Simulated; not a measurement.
# LaS, a composed functional: a self-consistent calculation at fixed positions

Program: an electronic-structure code (development build), plane waves with its own PAW datasets. The cell is a known structure type with other elements put in, at an estimated volume, with no exact symmetry. It was generated, and needn't be a real material.

## Input

Lengths are in Å, energies in eV and positions fractional. Keys for the starting density, mixing and convergence are left out.

```yaml
crystal:
  lattice:
    - [3.75644937, 0.08201233, -0.04061447]
    - [0.08201233, 3.74528641, -0.06406023]
    - [-0.04180535, -0.06593783, 3.88525852]
  atoms:
    - { symbol: La, position: [0.4772, 0.53648, 0.462754] }
    - { symbol: S, position: [0.980318, 0.958296, 0.044405] }
kpoints:
  mp_grid: { grid: [5, 5, 5], shift: [0.0, 0.0, 0.5] }
magnetization:
  spin_polarized: false
scf:
  occupations: { method: fermi_dirac, width: 0.0413 }
  lower_state_search: "off"
hamiltonian:
  pseudopotentials: { kind: paw }
  xc: { exchange: r2scan, correlation: pbesol }
basis:
  ecutwfc: 500
```

## Result

- Free energy: -7187.4131 eV per cell, -3593.7066 eV per atom (its zero depends on the PAW datasets)
- Energy extrapolated to zero smearing: -7187.4069 eV per cell
- Valence electrons: 17
- k-points at the start of the run: 63
- Spin: not polarised

Electrons near each atom are the smooth valence density's integral over a sphere (radii in Å: La 1.40, S 1.32). The spheres may overlap, only waves up to 11 Å⁻¹ are summed, and the values aren't ionic charges.

| Atom | Electrons |
|---|---|
| La 1 | 8.18 |
| S 2 | 5.35 |

Long-wave Fourier components of the smooth valence density, as its integral over the cell times exp(-iG·r), in electrons:

| h k l | d, Å | Re | Im |
|---|---|---|---|
| 0 0 1 | 3.883 | -1.90 | -2.43 |
| 1 0 0 | 3.753 | -1.75 | -0.32 |
| 0 1 0 | 3.741 | -1.76 | 2.24 |
| 0 1 -1 | 2.740 | 4.92 | -0.33 |
| 1 0 -1 | 2.727 | 5.35 | 0.57 |
| 1 1 0 | 2.709 | 5.26 | 0.54 |
| 1 0 1 | 2.671 | 5.03 | 0.83 |
| 0 1 1 | 2.650 | 5.21 | -0.02 |
| 1 -1 0 | 2.594 | 4.68 | 0.79 |
| 1 1 -1 | 2.263 | -1.02 | 1.39 |
| 1 1 1 | 2.182 | -0.78 | -0.16 |
| 1 -1 1 | 2.166 | -0.59 | -1.43 |
| 1 -1 -1 | 2.148 | -0.77 | -0.11 |
| 0 0 2 | 1.942 | 1.68 | 0.24 |

This state isn't known to be the ground state.
